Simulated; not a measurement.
# Bi2V2O8, PBE with spin-orbit coupling: a self-consistent calculation at fixed positions

Program: an electronic-structure code (development build), plane waves with its own PAW datasets. The cell matches entry 9012062 of the Crystallography Open Database, at 0.996 times its volume per atom.

## Input

Lengths are in Å, energies in eV and positions fractional. Keys for the starting density, mixing and convergence are left out.

```yaml
crystal:
  lattice:
    - [0.0, 5.140254, 0.0]
    - [5.140254, 0.0, 0.0]
    - [2.570127, 2.570127, -5.853118]
  atoms:
    - { symbol: Bi, position: [0.875, 0.625, 0.75] }
    - { symbol: Bi, position: [0.125, 0.375, 0.25] }
    - { symbol: V, position: [0.375, 0.125, 0.75] }
    - { symbol: V, position: [0.625, 0.875, 0.25] }
    - { symbol: O, position: [0.7019, 0.3409, 0.5932] }
    - { symbol: O, position: [0.8409, 0.7049, 0.0932] }
    - { symbol: O, position: [0.2049, 0.0659, 0.5932] }
    - { symbol: O, position: [0.5659, 0.2019, 0.0932] }
    - { symbol: O, position: [0.2981, 0.6591, 0.4068] }
    - { symbol: O, position: [0.1591, 0.2951, 0.9068] }
    - { symbol: O, position: [0.7951, 0.9341, 0.4068] }
    - { symbol: O, position: [0.4341, 0.7981, 0.9068] }
kpoints:
  mp_grid: { grid: [4, 4, 3], shift: [0.0, 0.0, 0.0] }
magnetization:
  noncollinear: true
  spin_orbit: true
scf:
  occupations: { method: fermi_dirac, width: 0.016 }
hamiltonian:
  pseudopotentials: { kind: paw_fr }
  xc: pbe
basis:
  ecutwfc: 420
```

## Result

- Free energy: -35244.0077 eV per cell, -2937.0006 eV per atom (its zero depends on the PAW datasets)
- Energy extrapolated to zero smearing: -35244.0077 eV per cell
- Valence electrons: 104
- k-points at the start of the run: 26
- Spin: spinor wavefunctions, with every site's spin moment under 0.01 μB

Electrons near each atom are the smooth valence density's integral over a sphere (radii in Å: Bi 1.40, V 1.40, O 0.95). The spheres may overlap, only waves up to 11 Å⁻¹ are summed, and the values aren't ionic charges.

| Atom | Electrons |
|---|---|
| Bi 1 | 12.52 |
| Bi 2 | 12.52 |
| V 3 | 14.61 |
| V 4 | 14.61 |
| O 5 | 5.70 |
| O 6 | 5.70 |
| O 7 | 5.70 |
| O 8 | 5.70 |
| O 9 | 5.70 |
| O 10 | 5.70 |
| O 11 | 5.70 |
| O 12 | 5.70 |

Long-wave Fourier components of the smooth valence density, as the integral over the cell of the density times exp(-iG·r), in electrons:

| h k l | d, Å | Re | Im |
|---|---|---|---|
| 0 1 0 | 4.707 | 3.39 | 0.00 |
| 0 1 1 | 4.707 | 3.39 | 0.00 |
| 1 0 0 | 4.707 | -3.39 | 0.00 |
| 1 0 1 | 4.707 | 3.39 | 0.00 |
| 0 1 2 | 3.108 | -9.42 | 0.00 |
| 0 1 -1 | 3.108 | -9.42 | 0.00 |
| 1 0 2 | 3.108 | 9.42 | 0.00 |
| 1 0 -1 | 3.108 | -9.42 | 0.00 |
| 1 1 0 | 3.088 | -32.8 | 0.00 |
| 1 1 2 | 3.088 | 32.8 | 0.00 |
| 1 -1 1 | 3.088 | 32.8 | 0.00 |
| 1 -1 -1 | 3.088 | -32.8 | 0.00 |
| 0 0 2 | 2.927 | -17.7 | 0.00 |
| 0 2 1 | 2.570 | 9.25 | 0.00 |

This state isn't known to be the ground state.
